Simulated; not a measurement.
# Os2Zn2O8, LDA: a self-consistent calculation at fixed positions

Program: an electronic-structure code (development build), plane waves with its own PAW datasets. The cell is a known structure type with other elements put in, at an estimated volume. It was generated, and needn't be a real material.

## Input

Lengths are in Å, energies in eV and positions fractional. Keys for the starting density, mixing and convergence are left out.

```yaml
crystal:
  lattice:
    - [0.0, 3.807826, 0.0]
    - [6.15966, -1.903913, 0.0]
    - [1.999927, 0.0, -6.304578]
  atoms:
    - { symbol: Os, position: [0.1947, 0.3894, 0.1998] }
    - { symbol: Os, position: [0.8053, 0.6106, 0.8002] }
    - { symbol: Zn, position: [0.1026, 0.2052, 0.7678] }
    - { symbol: Zn, position: [0.8974, 0.7948, 0.2322] }
    - { symbol: O, position: [0.263, 0.526, 0.857] }
    - { symbol: O, position: [0.737, 0.474, 0.143] }
    - { symbol: O, position: [0.36, 0.72, 0.202] }
    - { symbol: O, position: [0.64, 0.28, 0.798] }
    - { symbol: O, position: [0.059, 0.118, 0.133] }
    - { symbol: O, position: [0.941, 0.882, 0.867] }
    - { symbol: O, position: [0.137, 0.274, 0.488] }
    - { symbol: O, position: [0.863, 0.726, 0.512] }
kpoints:
  mp_grid: { grid: [5, 3, 3], shift: [0.5, 0.5, 0.5] }
magnetization:
  spin_polarized: false
scf:
  occupations: { method: fermi_dirac }
  lower_state_search: "off"
hamiltonian:
  pseudopotentials: { kind: paw }
  xc: lda
basis:
  ecutwfc: 420
```

## Result

- Free energy: -33161.7294 eV per cell, -2763.4774 eV per atom (its zero depends on the PAW datasets)
- Energy extrapolated to zero smearing: -33161.5932 eV per cell
- Valence electrons: 104
- k-points at the start of the run: 23
- Spin: not polarised

Electrons near each atom are the smooth valence density's integral over a sphere (radii in Å: Os 1.40, Zn 1.40, O 0.95). The spheres may overlap, only waves up to 11 Å⁻¹ are summed, and the values aren't ionic charges.

| Atom | Electrons |
|---|---|
| Os 1 | 15.58 |
| Os 2 | 15.58 |
| Zn 3 | 12.35 |
| Zn 4 | 12.35 |
| O 5 | 5.75 |
| O 6 | 5.75 |
| O 7 | 5.61 |
| O 8 | 5.61 |
| O 9 | 5.66 |
| O 10 | 5.66 |
| O 11 | 5.70 |
| O 12 | 5.70 |

Long-wave Fourier components of the smooth valence density, as its integral over the cell times exp(-iG·r), in electrons:

| h k l | d, Å | Re | Im |
|---|---|---|---|
| 0 0 1 | 6.305 | 17.5 | 0.00 |
| 0 1 0 | 5.871 | -20.9 | 0.00 |
| 0 1 1 | 5.141 | 1.34 | 0.00 |
| 0 1 -1 | 3.766 | -11.9 | 0.00 |
| 1 0 0 | 3.622 | 30.0 | 0.00 |
| 1 -1 0 | 3.622 | 30.0 | 0.00 |
| 1 0 1 | 3.275 | -8.32 | 0.00 |
| 1 -1 -1 | 3.275 | -8.32 | 0.00 |
| 0 1 2 | 3.211 | 3.90 | 0.00 |
| 0 0 2 | 3.152 | -33.1 | 0.00 |
| 0 2 1 | 3.036 | 29.3 | 0.00 |
| 1 0 -1 | 3.021 | 9.43 | 0.00 |
| 1 -1 1 | 3.021 | 9.43 | 0.00 |
| 0 2 0 | 2.936 | -18.4 | 0.00 |

This state isn't known to be the ground state.
